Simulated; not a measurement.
# BiO4, a composed functional: a self-consistent calculation at fixed positions

Program: an electronic-structure code (development build), plane waves with its own PAW datasets. The system is an isolated atom, molecule or cluster in a periodic box.

## Input

Lengths are in Å, energies in eV and positions fractional. Keys for the starting density, mixing and convergence are left out.

```yaml
crystal:
  lattice:
    - [10.143757, 0.0, 0.0]
    - [0.0, 10.143757, 0.0]
    - [0.0, 0.0, 10.143757]
  atoms:
    - { symbol: Bi, position: [0.5, 0.5, 0.5], spin: 1.0 }
    - { symbol: O, position: [0.611633556, 0.611633556, 0.611633556] }
    - { symbol: O, position: [0.611633556, 0.388366444, 0.388366444] }
    - { symbol: O, position: [0.388366444, 0.611633556, 0.388366444] }
    - { symbol: O, position: [0.388366444, 0.388366444, 0.611633556] }
kpoints:
  mp_grid: { grid: [1, 1, 1], shift: [0, 0, 0] }
magnetization:
  spin_polarized: true
scf:
  occupations: { method: fermi_dirac, width: 0.036 }
hamiltonian:
  pseudopotentials: { kind: paw }
  xc: { exchange: pbesol, correlation: pbesol, exx: { coeff: 0.132 } }
basis:
  ecutwfc: 420
```

## Result

- Free energy: -14496.3687 eV per cell, -2899.2737 eV per atom (its zero depends on the PAW datasets)
- Energy extrapolated to zero smearing: -14496.3687 eV per cell
- Valence electrons: 39
- k-points at the start of the run: 1
- Spin: collinear
- Total spin moment of the cell: about 3.0 μB

Electrons near each atom are the smooth valence density's integral over a sphere (radii in Å: Bi 1.40, O 0.95). The spheres may overlap, only waves up to 11 Å⁻¹ are summed, and the values aren't ionic charges. The spin moments are the program's own, from other spheres that don't overlap.

| Atom | Electrons | Spin moment, μB |
|---|---|---|
| Bi 1 | 13.46 | 0.00 |
| O 2 | 5.40 | 0.64 |
| O 3 | 5.40 | 0.64 |
| O 4 | 5.40 | 0.64 |
| O 5 | 5.40 | 0.64 |

Long-wave Fourier components of the smooth valence density, as its integral over the cell times exp(-iG·r), in electrons:

| h k l | d, Å | Re | Im |
|---|---|---|---|
| 0 0 1 | 10.144 | -31.6 | 0.00 |
| 0 1 0 | 10.144 | -31.6 | 0.00 |
| 1 0 0 | 10.144 | -31.6 | 0.00 |
| 0 1 1 | 7.173 | 26.0 | 0.00 |
| 0 1 -1 | 7.173 | 26.0 | 0.00 |
| 1 0 1 | 7.173 | 26.1 | 0.00 |
| 1 0 -1 | 7.173 | 26.1 | 0.00 |
| 1 1 0 | 7.173 | 26.1 | 0.00 |
| 1 -1 0 | 7.173 | 26.1 | 0.00 |
| 1 1 1 | 5.856 | -21.8 | -6.11 |
| 1 1 -1 | 5.856 | -21.8 | 6.11 |
| 1 -1 1 | 5.856 | -21.8 | 6.11 |
| 1 -1 -1 | 5.856 | -21.8 | -6.11 |
| 0 0 2 | 5.072 | 14.8 | 0.00 |

This state isn't known to be the ground state.
